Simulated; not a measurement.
# Ge2Ag2Ba, PBE: a self-consistent calculation at fixed positions

Program: an electronic-structure code (development build), plane waves with its own PAW datasets. The cell is strained, with displaced atoms. It was generated, and needn't be a real material.

## Input

Lengths are in Å, energies in eV and positions fractional. Keys for the starting density, mixing and convergence are left out.

```yaml
crystal:
  lattice:
    - [0.010715, 4.629483, -0.014359]
    - [4.65287, 0.010715, 0.026349]
    - [2.301043, 2.336856, -5.423814]
  atoms:
    - { symbol: Ge, position: [0.378029, 0.371331, 0.248888] }
    - { symbol: Ge, position: [0.621493, 0.622978, 0.762633] }
    - { symbol: Ag, position: [0.738863, 0.24646, 0.50082] }
    - { symbol: Ag, position: [0.25802, 0.766189, 0.492693] }
    - { symbol: Ba, position: [0.992402, 0.003227, 0.004646] }
kpoints:
  mp_grid: { grid: [4, 4, 4], shift: [0.5, 0.0, 0.5] }
magnetization:
  spin_polarized: false
scf:
  occupations: { method: cold, width: 0.0363 }
  lower_state_search: "off"
hamiltonian:
  pseudopotentials: { kind: paw }
  xc: pbe
basis:
  ecutwfc: 420
```

## Result

- Free energy: -29722.2960 eV per cell, -5944.4592 eV per atom (its zero depends on the PAW datasets)
- Energy extrapolated to zero smearing: -29722.2957 eV per cell
- Valence electrons: 76
- k-points at the start of the run: 32
- Spin: not polarised

Electrons near each atom are the smooth valence density's integral over a sphere (radii in Å: Ge 1.40, Ag 1.40, Ba 1.40). The spheres may overlap, only waves up to 11 Å⁻¹ are summed, and the values aren't ionic charges.

| Atom | Electrons |
|---|---|
| Ge 1 | 12.91 |
| Ge 2 | 12.86 |
| Ag 3 | 18.10 |
| Ag 4 | 18.11 |
| Ba 5 | 7.35 |

Long-wave Fourier components of the smooth valence density, as its integral over the cell times exp(-iG·r), in electrons:

| h k l | d, Å | Re | Im |
|---|---|---|---|
| 0 0 1 | 5.429 | -25.2 | -0.92 |
| 0 1 0 | 4.294 | -8.55 | -0.48 |
| 1 0 1 | 4.268 | -9.86 | 0.71 |
| 0 1 1 | 4.259 | -12.4 | 0.06 |
| 1 0 0 | 4.249 | -12.7 | 0.22 |
| 1 1 1 | 3.289 | -2.48 | -0.09 |
| 1 -1 0 | 3.274 | -2.61 | -1.40 |
| 0 1 -1 | 2.873 | 13.8 | 0.84 |
| 1 0 2 | 2.860 | 15.2 | -0.92 |
| 1 0 -1 | 2.843 | 17.5 | 0.68 |
| 0 1 2 | 2.841 | 15.2 | -0.89 |
| 1 -1 1 | 2.819 | 27.3 | 1.78 |
| 1 1 0 | 2.818 | 27.2 | -0.63 |
| 1 1 2 | 2.809 | 28.2 | 0.10 |

This state isn't known to be the ground state.
